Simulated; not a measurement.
# H8EuNaGa2, r2SCAN: a self-consistent calculation at fixed positions

Program: an electronic-structure code (development build), plane waves with its own PAW datasets. The cell is a crystal's, with a point defect. It was generated, and needn't be a real material.

## Input

Lengths are in Å, energies in eV and positions fractional. Keys for the starting density, mixing and convergence are left out.

```yaml
crystal:
  lattice:
    - [3.545797, 3.298732, 0.060872]
    - [3.520016, -3.270689, -0.037181]
    - [-0.023764, -0.106984, -7.069322]
  atoms:
    - { symbol: H, position: [0.166994, 0.187474, 0.734964] }
    - { symbol: H, position: [0.839881, 0.805552, 0.25378] }
    - { symbol: H, position: [0.194142, 0.181654, 0.254862] }
    - { symbol: H, position: [0.795484, 0.829639, 0.755242] }
    - { symbol: H, position: [0.681503, 0.302478, 0.565684] }
    - { symbol: H, position: [0.32826, 0.697861, 0.093495] }
    - { symbol: H, position: [0.295507, 0.683578, 0.436769] }
    - { symbol: H, position: [0.687772, 0.316841, 0.938831] }
    - { symbol: Eu, position: [0.364982, 0.658608, 0.750809] }
    - { symbol: Na, position: [0.656953, 0.35059, 0.248231] }
    - { symbol: Ga, position: [0.834202, 0.160107, 0.761685] }
    - { symbol: Ga, position: [0.143023, 0.844142, 0.251806] }
kpoints:
  mp_grid: { grid: [4, 4, 3], shift: [0.5, 0.5, 0.0] }
magnetization:
  spin_polarized: false
scf:
  occupations: { method: fermi_dirac }
  lower_state_search: standard
hamiltonian:
  pseudopotentials: { kind: paw }
  xc: r2scan
basis:
  ecutwfc: 500
```

## Result

- Free energy: -17970.6145 eV per cell, -1497.5512 eV per atom (its zero depends on the PAW datasets)
- Energy extrapolated to zero smearing: -17970.5181 eV per cell
- Valence electrons: 60
- k-points at the start of the run: 24
- Spin: not polarised

Electrons near each atom are the smooth valence density's integral over a sphere (radii in Å: H 0.66, Eu 1.40, Na 1.40, Ga 1.40). The spheres may overlap, only waves up to 11 Å⁻¹ are summed, and the values aren't ionic charges.

| Atom | Electrons |
|---|---|
| H 1 | 0.67 |
| H 2 | 0.72 |
| H 3 | 0.66 |
| H 4 | 0.69 |
| H 5 | 0.67 |
| H 6 | 0.70 |
| H 7 | 0.70 |
| H 8 | 0.68 |
| Eu 9 | 14.79 |
| Na 10 | 8.20 |
| Ga 11 | 12.47 |
| Ga 12 | 12.55 |

Long-wave Fourier components of the smooth valence density, as its integral over the cell times exp(-iG·r), in electrons:

| h k l | d, Å | Re | Im |
|---|---|---|---|
| 0 0 1 | 7.067 | 0.71 | 6.48 |
| 1 0 0 | 4.829 | -0.46 | -2.54 |
| 0 1 0 | 4.792 | 0.48 | 4.57 |
| 1 0 -1 | 4.037 | 3.59 | 6.23 |
| 0 1 1 | 3.998 | 3.07 | -2.97 |
| 1 0 1 | 3.939 | -3.42 | -4.08 |
| 0 1 -1 | 3.934 | -2.60 | 1.59 |
| 0 0 2 | 3.533 | -38.8 | 1.41 |
| 1 1 0 | 3.533 | 38.6 | -0.79 |
| 1 -1 0 | 3.284 | -11.6 | 2.92 |
| 1 1 -1 | 3.168 | -0.95 | -3.36 |
| 1 1 1 | 3.152 | 2.36 | 2.92 |
| 1 -1 -1 | 3.013 | 31.6 | 2.36 |
| 1 -1 1 | 2.944 | -31.7 | -1.04 |

This state isn't known to be the ground state.
